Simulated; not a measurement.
# Ni4Sb4S4, r2SCAN: a self-consistent calculation at fixed positions

Program: an electronic-structure code (development build), plane waves with its own PAW datasets. The cell is strained, with displaced atoms. It was generated, and needn't be a real material.

## Input

Lengths are in Å, energies in eV and positions fractional. Keys for the starting density, mixing and convergence are left out.

```yaml
crystal:
  lattice:
    - [5.763621, 0.001437, 0.075029]
    - [0.001437, 5.808767, -0.042938]
    - [0.075029, -0.042938, 5.74554]
  atoms:
    - { symbol: Ni, position: [0.977384, 0.977474, 0.958931] }
    - { symbol: Ni, position: [0.52563, 0.018505, 0.493697] }
    - { symbol: Ni, position: [0.458165, 0.536725, 0.995129] }
    - { symbol: Ni, position: [0.005331, 0.477625, 0.514084] }
    - { symbol: Sb, position: [0.373682, 0.140315, 0.878516] }
    - { symbol: Sb, position: [0.130419, 0.904096, 0.3791] }
    - { symbol: Sb, position: [0.827908, 0.407192, 0.097289] }
    - { symbol: Sb, position: [0.619491, 0.640606, 0.62967] }
    - { symbol: S, position: [0.364006, 0.387342, 0.415295] }
    - { symbol: S, position: [0.092879, 0.604202, 0.885129] }
    - { symbol: S, position: [0.839946, 0.12389, 0.627148] }
    - { symbol: S, position: [0.588395, 0.88055, 0.069706] }
kpoints:
  mp_grid: { grid: [3, 3, 3], shift: [0.5, 0.5, 0.5] }
magnetization:
  spin_polarized: false
scf:
  occupations: { method: fermi_dirac }
  lower_state_search: "off"
hamiltonian:
  pseudopotentials: { kind: paw }
  xc: r2scan
basis:
  ecutwfc: 500
```

## Result

- Free energy: -53002.5013 eV per cell, -4416.8751 eV per atom (its zero depends on the PAW datasets)
- Energy extrapolated to zero smearing: -53002.4049 eV per cell
- Valence electrons: 156
- k-points at the start of the run: 14
- Spin: not polarised

Electrons near each atom are the smooth valence density's integral over a sphere (radii in Å: Ni 1.38, Sb 1.40, S 1.32). The spheres may overlap, only waves up to 11 Å⁻¹ are summed, and the values aren't ionic charges.

| Atom | Electrons |
|---|---|
| Ni 1 | 17.98 |
| Ni 2 | 18.31 |
| Ni 3 | 18.40 |
| Ni 4 | 18.05 |
| Sb 5 | 13.43 |
| Sb 6 | 13.14 |
| Sb 7 | 13.35 |
| Sb 8 | 13.37 |
| S 9 | 5.55 |
| S 10 | 5.71 |
| S 11 | 5.69 |
| S 12 | 5.70 |

Long-wave Fourier components of the smooth valence density, as its integral over the cell times exp(-iG·r), in electrons:

| h k l | d, Å | Re | Im |
|---|---|---|---|
| 0 1 0 | 5.808 | -0.33 | 1.79 |
| 1 0 0 | 5.762 | -3.55 | 1.98 |
| 0 0 1 | 5.744 | 1.61 | 9.62 |
| 1 0 1 | 4.122 | -3.11 | -8.11 |
| 0 1 -1 | 4.115 | -3.85 | -4.24 |
| 1 1 0 | 4.092 | -1.07 | -8.29 |
| 1 -1 0 | 4.089 | 0.58 | -7.11 |
| 0 1 1 | 4.054 | -3.49 | -3.17 |
| 1 0 -1 | 4.016 | 0.46 | 7.14 |
| 1 -1 1 | 3.378 | 31.6 | 10.3 |
| 1 1 1 | 3.346 | 35.2 | -6.81 |
| 1 1 -1 | 3.320 | 39.8 | 9.33 |
| 1 -1 -1 | 3.286 | 40.2 | -12.0 |
| 0 2 0 | 2.904 | 55.4 | -2.41 |

This state isn't known to be the ground state.
